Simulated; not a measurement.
# Mo, r2SCAN: a self-consistent calculation at fixed positions

Program: an electronic-structure code (development build), plane waves with its own PAW datasets. The system is an isolated atom, molecule or cluster in a periodic box.

## Input

Lengths are in Å, energies in eV and positions fractional. Keys for the starting density, mixing and convergence are left out.

```yaml
crystal:
  lattice:
    - [9.715225, 0.0, 0.0]
    - [0.0, 11.470864, 0.0]
    - [0.0, 0.0, 9.757682]
  atoms:
    - { symbol: Mo, position: [0.365315, 0.389183, 0.568061] }
kpoints:
  mp_grid: { grid: [1, 1, 1], shift: [0.0, 0.0, 0.0] }
magnetization:
  spin_polarized: false
scf:
  occupations: { method: fermi_dirac }
  lower_state_search: "off"
hamiltonian:
  pseudopotentials: { kind: paw }
  xc: r2scan
basis:
  ecutwfc: 500
```

## Result

- Free energy: -4956.5515 eV per cell, -4956.5515 eV per atom (its zero depends on the PAW datasets)
- Energy extrapolated to zero smearing: -4956.1411 eV per cell
- Valence electrons: 14
- k-points at the start of the run: 1
- Spin: not polarised

Electrons near each atom are the smooth valence density's integral over a sphere (radii in Å: Mo 1.40). The spheres may overlap, only waves up to 11 Å⁻¹ are summed, and the values aren't ionic charges.

| Atom | Electrons |
|---|---|
| Mo 1 | 12.07 |

Long-wave Fourier components of the smooth valence density, as its integral over the cell times exp(-iG·r), in electrons:

| h k l | d, Å | Re | Im |
|---|---|---|---|
| 0 1 0 | 11.471 | -10.2 | -8.52 |
| 0 0 1 | 9.758 | -11.9 | 5.40 |
| 1 0 0 | 9.715 | -8.62 | -9.74 |
| 0 1 1 | 7.432 | 12.0 | 3.29 |
| 0 1 -1 | 7.432 | 5.36 | 11.2 |
| 1 1 0 | 7.414 | 0.35 | 12.4 |
| 1 -1 0 | 7.414 | 12.3 | 1.85 |
| 1 0 1 | 6.885 | 11.1 | 4.94 |
| 1 0 -1 | 6.885 | 3.56 | 11.6 |
| 1 1 1 | 5.903 | -5.12 | -10.4 |
| 1 1 -1 | 5.903 | 4.52 | -10.7 |
| 1 -1 1 | 5.903 | -11.2 | 3.19 |
| 1 -1 -1 | 5.903 | -9.74 | -6.35 |
| 0 2 0 | 5.735 | 2.04 | 11.3 |

A later search on this cell and these settings reached a state 417 meV per atom lower, so the state above isn't the ground state.
